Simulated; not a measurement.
# Dy2Ge6, PBE: a self-consistent calculation at fixed positions

Program: an electronic-structure code (development build), plane waves with its own PAW datasets. The cell matches entry 1540915 of the Crystallography Open Database, at 0.991 times its volume per atom.

## Input

Lengths are in Å, energies in eV and positions fractional. Keys for the starting density, mixing and convergence are left out.

```yaml
crystal:
  lattice:
    - [2.01503204, 10.32940719, 0.0]
    - [2.01503204, -10.32940719, 0.0]
    - [0.0, 0.0, -3.90742729]
  atoms:
    - { symbol: Dy, position: [0.4161, 0.5839, 0.75], spin: 5.0 }
    - { symbol: Dy, position: [0.5839, 0.4161, 0.25], spin: -5.0 }
    - { symbol: Ge, position: [0.0375, 0.9625, 0.75] }
    - { symbol: Ge, position: [0.9625, 0.0375, 0.25] }
    - { symbol: Ge, position: [0.8044, 0.1956, 0.75] }
    - { symbol: Ge, position: [0.1956, 0.8044, 0.25] }
    - { symbol: Ge, position: [0.697, 0.303, 0.75] }
    - { symbol: Ge, position: [0.303, 0.697, 0.25] }
kpoints:
  mp_grid: { grid: [5, 5, 5], shift: [0.5, 0.5, 0.0] }
magnetization:
  spin_polarized: true
scf:
  occupations: { method: fermi_dirac }
hamiltonian:
  pseudopotentials: { kind: paw }
  xc: pbe
basis:
  ecutwfc: 420
```

## Result

- Free energy: -46983.2419 eV per cell, -5872.9052 eV per atom (its zero depends on the PAW datasets)
- Energy extrapolated to zero smearing: -46983.0529 eV per cell
- Valence electrons: 124
- k-points at the start of the run: 63 (the crystal's symmetry wasn't imposed)
- Spin: collinear
- Total spin moment of the cell: about 0.0 μB

Electrons near each atom are the smooth valence density's integral over a sphere (radii in Å: Dy 1.40, Ge 1.40). The spheres may overlap, only waves up to 11 Å⁻¹ are summed, and the values aren't ionic charges. The spin moments are the program's own, from other spheres that don't overlap.

| Atom | Electrons | Spin moment, μB |
|---|---|---|
| Dy 1 | 17.83 | 4.72 |
| Dy 2 | 17.83 | -4.72 |
| Ge 3 | 13.13 | 0.00 |
| Ge 4 | 13.13 | 0.00 |
| Ge 5 | 13.04 | -0.01 |
| Ge 6 | 13.04 | 0.01 |
| Ge 7 | 13.02 | 0.00 |
| Ge 8 | 13.02 | 0.00 |

Long-wave Fourier components of the smooth valence density, as its integral over the cell times exp(-iG·r), in electrons:

| h k l | d, Å | Re | Im |
|---|---|---|---|
| 1 -1 0 | 10.329 | 0.77 | 0.00 |
| 2 -2 0 | 5.165 | 7.75 | 0.00 |
| 0 1 0 | 3.955 | -3.96 | 0.00 |
| 1 0 0 | 3.955 | -3.96 | 0.00 |
| 1 -1 1 | 3.655 | -15.2 | 0.00 |
| 1 -1 -1 | 3.655 | 15.2 | 0.00 |
| 1 -2 0 | 3.478 | 15.9 | 0.00 |
| 2 -1 0 | 3.478 | 15.9 | 0.00 |
| 3 -3 0 | 3.443 | -5.99 | 0.00 |
| 2 -2 1 | 3.116 | -5.84 | 0.00 |
| 2 -2 -1 | 3.116 | 5.84 | 0.00 |
| 2 -3 0 | 2.885 | 28.4 | 0.00 |
| 3 -2 0 | 2.885 | 28.4 | 0.00 |
| 0 1 1 | 2.780 | 18.6 | 0.00 |

This state isn't known to be the ground state. An open f shell has many self-consistent states, and a run often ends in a higher one.
